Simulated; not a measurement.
# Ir5RuMo2, LDA: a self-consistent calculation at fixed positions

Program: an electronic-structure code (development build), plane waves with its own PAW datasets. The cell is a crystal's, with a point defect. It was generated, and needn't be a real material.

## Input

Lengths are in Å, energies in eV and positions fractional. Keys for the starting density, mixing and convergence are left out.

```yaml
crystal:
  lattice:
    - [2.682843, 4.604058, 0.068953]
    - [-2.86687, 4.710306, 0.111814]
    - [-0.034253, 0.083405, 4.372136]
  atoms:
    - { symbol: Ir, position: [0.850804, 0.794932, 0.297627] }
    - { symbol: Ru, position: [0.125668, 0.69942, 0.687313] }
    - { symbol: Ir, position: [0.354942, 0.780676, 0.270551] }
    - { symbol: Ir, position: [0.201127, 0.177526, 0.78701] }
    - { symbol: Ir, position: [0.918318, 0.282848, 0.25942] }
    - { symbol: Ir, position: [0.640399, 0.161202, 0.765665] }
    - { symbol: Mo, position: [0.339344, 0.319732, 0.290301] }
    - { symbol: Mo, position: [0.718428, 0.603075, 0.74543] }
kpoints:
  mp_grid: { grid: [4, 4, 4], shift: [0.0, 0.0, 0.0] }
magnetization:
  spin_polarized: false
scf:
  occupations: { method: tetrahedron }
hamiltonian:
  pseudopotentials: { kind: paw }
  xc: lda
basis:
  ecutwfc: 420
```

## Result

- Free energy: -73757.7242 eV per cell, -9219.7155 eV per atom (its zero depends on the PAW datasets)
- Valence electrons: 129
- k-points at the start of the run: 36
- Spin: not polarised

Electrons near each atom are the smooth valence density's integral over a sphere (radii in Å: Ir 1.40, Ru 1.40, Mo 1.40). The spheres may overlap, only waves up to 11 Å⁻¹ are summed, and the values aren't ionic charges.

| Atom | Electrons |
|---|---|
| Ir 1 | 16.69 |
| Ru 2 | 16.07 |
| Ir 3 | 16.39 |
| Ir 4 | 16.67 |
| Ir 5 | 16.48 |
| Ir 6 | 16.45 |
| Mo 7 | 13.34 |
| Mo 8 | 13.11 |

Long-wave Fourier components of the smooth valence density, as its integral over the cell times exp(-iG·r), in electrons:

| h k l | d, Å | Re | Im |
|---|---|---|---|
| 0 1 0 | 4.847 | -0.60 | -1.67 |
| 1 0 0 | 4.685 | 8.14 | -3.31 |
| 1 1 0 | 4.652 | -5.36 | 1.96 |
| 0 0 1 | 4.369 | -9.69 | -0.93 |
| 0 1 1 | 3.299 | 9.85 | -7.70 |
| 1 1 1 | 3.247 | -8.35 | -9.70 |
| 1 0 1 | 3.207 | -4.54 | -2.00 |
| 0 1 -1 | 3.194 | -3.74 | -10.1 |
| 1 0 -1 | 3.184 | -1.66 | 4.08 |
| 1 1 -1 | 3.126 | 5.89 | -3.50 |
| 1 -1 0 | 2.773 | -1.31 | -4.27 |
| 1 2 0 | 2.752 | -4.88 | 11.1 |
| 2 1 0 | 2.664 | -5.61 | -4.62 |
| 0 2 0 | 2.423 | -37.3 | -8.59 |

This state isn't known to be the ground state.
